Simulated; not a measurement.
# O8Si2Na4, r2SCAN: a self-consistent calculation at fixed positions

Program: an electronic-structure code (development build), plane waves with its own PAW datasets. The cell is a known structure type with other elements put in, at an estimated volume, with no exact symmetry. It was generated, and needn't be a real material.

## Input

Lengths are in Å, energies in eV and positions fractional. Keys for the starting density, mixing and convergence are left out.

```yaml
crystal:
  lattice:
    - [-0.01966071, 4.53996697, 4.46012485]
    - [4.48100563, -0.02264255, 4.46310669]
    - [4.45329267, 4.51523585, 0.00507041]
  atoms:
    - { symbol: O, position: [0.260477, 0.261214, 0.265706] }
    - { symbol: O, position: [0.294252, 0.737553, 0.733596] }
    - { symbol: O, position: [0.261031, 0.255935, 0.717851] }
    - { symbol: O, position: [0.730414, 0.289608, 0.740372] }
    - { symbol: O, position: [0.708444, 0.260496, 0.264577] }
    - { symbol: O, position: [0.738146, 0.739727, 0.733731] }
    - { symbol: O, position: [0.264665, 0.716068, 0.261544] }
    - { symbol: O, position: [0.739013, 0.738277, 0.285431] }
    - { symbol: Si, position: [0.376328, 0.371802, 0.372012] }
    - { symbol: Si, position: [0.628955, 0.622754, 0.622685] }
    - { symbol: Na, position: [0.99634, 0.999017, 0.004789] }
    - { symbol: Na, position: [0.498479, 0.00795, 0.995914] }
    - { symbol: Na, position: [0.997982, 0.001284, 0.50108] }
    - { symbol: Na, position: [0.998904, 0.50279, 0.000587] }
kpoints:
  mp_grid: { grid: [4, 4, 4], shift: [0.0, 0.0, 0.0] }
magnetization:
  spin_polarized: false
scf:
  occupations: { method: fermi_dirac }
  lower_state_search: "off"
hamiltonian:
  pseudopotentials: { kind: paw }
  xc: r2scan
basis:
  ecutwfc: 500
```

## Result

- Free energy: -11783.2545 eV per cell, -841.6610 eV per atom (its zero depends on the PAW datasets)
- Energy extrapolated to zero smearing: -11782.9335 eV per cell
- Valence electrons: 92
- k-points at the start of the run: 36
- Spin: not polarised

Electrons near each atom are the smooth valence density's integral over a sphere (radii in Å: O 0.95, Si 1.40, Na 1.40). The spheres may overlap, only waves up to 11 Å⁻¹ are summed, and the values aren't ionic charges.

| Atom | Electrons |
|---|---|
| O 1 | 5.63 |
| O 2 | 5.60 |
| O 3 | 5.58 |
| O 4 | 5.62 |
| O 5 | 5.62 |
| O 6 | 5.61 |
| O 7 | 5.57 |
| O 8 | 5.61 |
| Si 9 | 5.28 |
| Si 10 | 5.47 |
| Na 11 | 8.43 |
| Na 12 | 8.45 |
| Na 13 | 8.43 |
| Na 14 | 8.41 |

Long-wave Fourier components of the smooth valence density, as its integral over the cell times exp(-iG·r), in electrons:

| h k l | d, Å | Re | Im |
|---|---|---|---|
| 0 1 0 | 5.206 | 7.74 | -0.31 |
| 1 0 0 | 5.202 | 6.76 | 0.33 |
| 1 1 1 | 5.172 | -7.07 | 0.33 |
| 0 0 1 | 5.164 | 7.18 | -0.06 |
| 1 0 1 | 4.539 | 0.01 | -0.66 |
| 0 1 1 | 4.477 | -0.01 | -0.38 |
| 1 1 0 | 4.459 | -0.16 | 0.38 |
| 1 -1 0 | 3.204 | 3.01 | -0.67 |
| 2 1 1 | 3.182 | -2.93 | -0.02 |
| 0 1 -1 | 3.180 | 2.61 | -0.35 |
| 1 1 2 | 3.171 | -2.80 | -0.24 |
| 1 2 1 | 3.162 | -2.64 | -0.32 |
| 1 0 -1 | 3.156 | 2.82 | 0.59 |
| 1 -1 1 | 2.737 | -15.0 | -0.72 |

This state isn't known to be the ground state.
